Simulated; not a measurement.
# O6Ho2Au6, BLYP: a self-consistent calculation at fixed positions

Program: an electronic-structure code (development build), plane waves with its own PAW datasets. The cell is disordered. It was generated, and needn't be a real material.

## Input

Lengths are in Å, energies in eV and positions fractional. Keys for the starting density, mixing and convergence are left out.

```yaml
crystal:
  lattice:
    - [6.228165, -0.190653, 0.529013]
    - [-0.511583, 4.925964, -0.951808]
    - [-1.605373, 3.293594, 5.727276]
  atoms:
    - { symbol: O, position: [0.167951, 0.344873, 0.324185] }
    - { symbol: O, position: [0.684951, 0.62602, 0.41471] }
    - { symbol: O, position: [0.638337, 0.115932, 0.03128] }
    - { symbol: O, position: [0.209714, 0.490404, 0.532658] }
    - { symbol: O, position: [0.427332, 0.405266, 0.451128] }
    - { symbol: O, position: [0.810617, 0.82988, 0.56793] }
    - { symbol: Ho, position: [0.015629, 0.887664, 0.261715] }
    - { symbol: Ho, position: [0.193717, 0.792047, 0.756309] }
    - { symbol: Au, position: [0.423226, 0.763148, 0.171242] }
    - { symbol: Au, position: [0.627748, 0.44128, 0.732396] }
    - { symbol: Au, position: [0.773255, 0.946084, 0.836256] }
    - { symbol: Au, position: [0.407773, 0.268096, 0.15662] }
    - { symbol: Au, position: [0.886536, 0.285306, 0.482254] }
    - { symbol: Au, position: [0.873605, 0.449119, 0.074468] }
kpoints:
  mp_grid: { grid: [3, 4, 3], shift: [0.5, 0.5, 0.0] }
magnetization:
  spin_polarized: false
scf:
  occupations: { method: fermi_dirac, width: 0.0275 }
  lower_state_search: "off"
hamiltonian:
  pseudopotentials: { kind: paw }
  xc: blyp
basis:
  ecutwfc: 420
```

## Result

- Free energy: -105127.0212 eV per cell, -7509.0729 eV per atom (its zero depends on the PAW datasets)
- Energy extrapolated to zero smearing: -105126.9433 eV per cell
- Valence electrons: 192
- k-points at the start of the run: 18
- Spin: not polarised

Electrons near each atom are the smooth valence density's integral over a sphere (radii in Å: O 0.95, Ho 1.40, Au 1.40). The spheres may overlap, only waves up to 11 Å⁻¹ are summed, and the values aren't ionic charges.

| Atom | Electrons |
|---|---|
| O 1 | 5.65 |
| O 2 | 5.68 |
| O 3 | 5.72 |
| O 4 | 5.60 |
| O 5 | 5.62 |
| O 6 | 5.66 |
| Ho 7 | 19.10 |
| Ho 8 | 18.93 |
| Au 9 | 18.27 |
| Au 10 | 18.19 |
| Au 11 | 18.19 |
| Au 12 | 18.12 |
| Au 13 | 18.22 |
| Au 14 | 18.25 |

Long-wave Fourier components of the smooth valence density, as its integral over the cell times exp(-iG·r), in electrons:

| h k l | d, Å | Re | Im |
|---|---|---|---|
| 0 0 1 | 6.337 | 4.23 | -14.3 |
| 1 0 0 | 6.126 | 6.64 | 17.3 |
| 1 0 -1 | 4.745 | 4.04 | 3.65 |
| 0 1 0 | 4.725 | -10.7 | 4.61 |
| 0 1 1 | 4.551 | 0.89 | 8.59 |
| 1 0 1 | 4.128 | -33.0 | 1.09 |
| 1 -1 -1 | 4.037 | -16.3 | -1.13 |
| 1 -1 0 | 3.923 | -1.55 | -9.92 |
| 1 1 0 | 3.583 | 28.0 | 6.64 |
| 1 1 1 | 3.361 | -17.1 | 21.9 |
| 0 1 -1 | 3.313 | 22.8 | 3.76 |
| 0 0 2 | 3.168 | -23.4 | -14.2 |
| 0 1 2 | 3.138 | -25.6 | -18.8 |
| 2 0 0 | 3.063 | -6.21 | 17.4 |

This state isn't known to be the ground state.
